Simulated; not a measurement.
# RhO3, a composed functional: a self-consistent calculation at fixed positions

Program: an electronic-structure code (development build), plane waves with its own PAW datasets. The system is an isolated atom, molecule or cluster in a periodic box.

## Input

Lengths are in Å, energies in eV and positions fractional. Keys for the starting density, mixing and convergence are left out.

```yaml
crystal:
  lattice:
    - [10.866022, 0.0, 0.0]
    - [0.0, 10.866022, 0.0]
    - [0.0, 0.0, 10.866022]
  atoms:
    - { symbol: Rh, position: [0.5, 0.5, 0.5], spin: 1 }
    - { symbol: O, position: [0.661686987, 0.5, 0.566423733] }
    - { symbol: O, position: [0.419156506, 0.640025038, 0.566423733] }
    - { symbol: O, position: [0.419156506, 0.359974962, 0.566423733] }
kpoints:
  mp_grid: { grid: [1, 1, 1], shift: [0.0, 0.0, 0.0] }
magnetization:
  spin_polarized: true
scf:
  occupations: { method: gaussian, width: 0.0523 }
hamiltonian:
  pseudopotentials: { kind: paw }
  xc: { exchange: r2scan, correlation: pbe }
basis:
  ecutwfc: 500
```

## Result

- Free energy: -8109.2602 eV per cell, -2027.3150 eV per atom (its zero depends on the PAW datasets)
- Energy extrapolated to zero smearing: -8109.2602 eV per cell
- Valence electrons: 35
- k-points at the start of the run: 1
- Spin: collinear
- Total spin moment of the cell: about 3.0 μB

Electrons near each atom are the smooth valence density's integral over a sphere (radii in Å: Rh 1.40, O 0.95). The spheres may overlap, only waves up to 11 Å⁻¹ are summed, and the values aren't ionic charges. The spin moments are the program's own, from other spheres that don't overlap.

| Atom | Electrons | Spin moment, μB |
|---|---|---|
| Rh 1 | 16.36 | 0.65 |
| O 2 | 5.38 | 0.62 |
| O 3 | 5.38 | 0.62 |
| O 4 | 5.38 | 0.62 |

Long-wave Fourier components of the smooth valence density, as its integral over the cell times exp(-iG·r), in electrons:

| h k l | d, Å | Re | Im |
|---|---|---|---|
| 0 0 1 | 10.866 | -32.3 | 7.45 |
| 0 1 0 | 10.866 | -29.5 | 0.00 |
| 1 0 0 | 10.866 | -29.4 | -0.74 |
| 0 1 1 | 7.683 | 27.4 | -5.49 |
| 0 1 -1 | 7.683 | 27.4 | 5.49 |
| 1 0 1 | 7.683 | 27.6 | -4.84 |
| 1 0 -1 | 7.683 | 27.1 | 6.14 |
| 1 1 0 | 7.683 | 24.8 | -1.34 |
| 1 -1 0 | 7.683 | 24.8 | -1.34 |
| 1 1 1 | 6.274 | -22.6 | 5.05 |
| 1 1 -1 | 6.274 | -23.7 | -2.66 |
| 1 -1 1 | 6.274 | -22.6 | 5.05 |
| 1 -1 -1 | 6.274 | -23.7 | -2.66 |
| 0 0 2 | 5.433 | 25.4 | -12.5 |

This state isn't known to be the ground state.
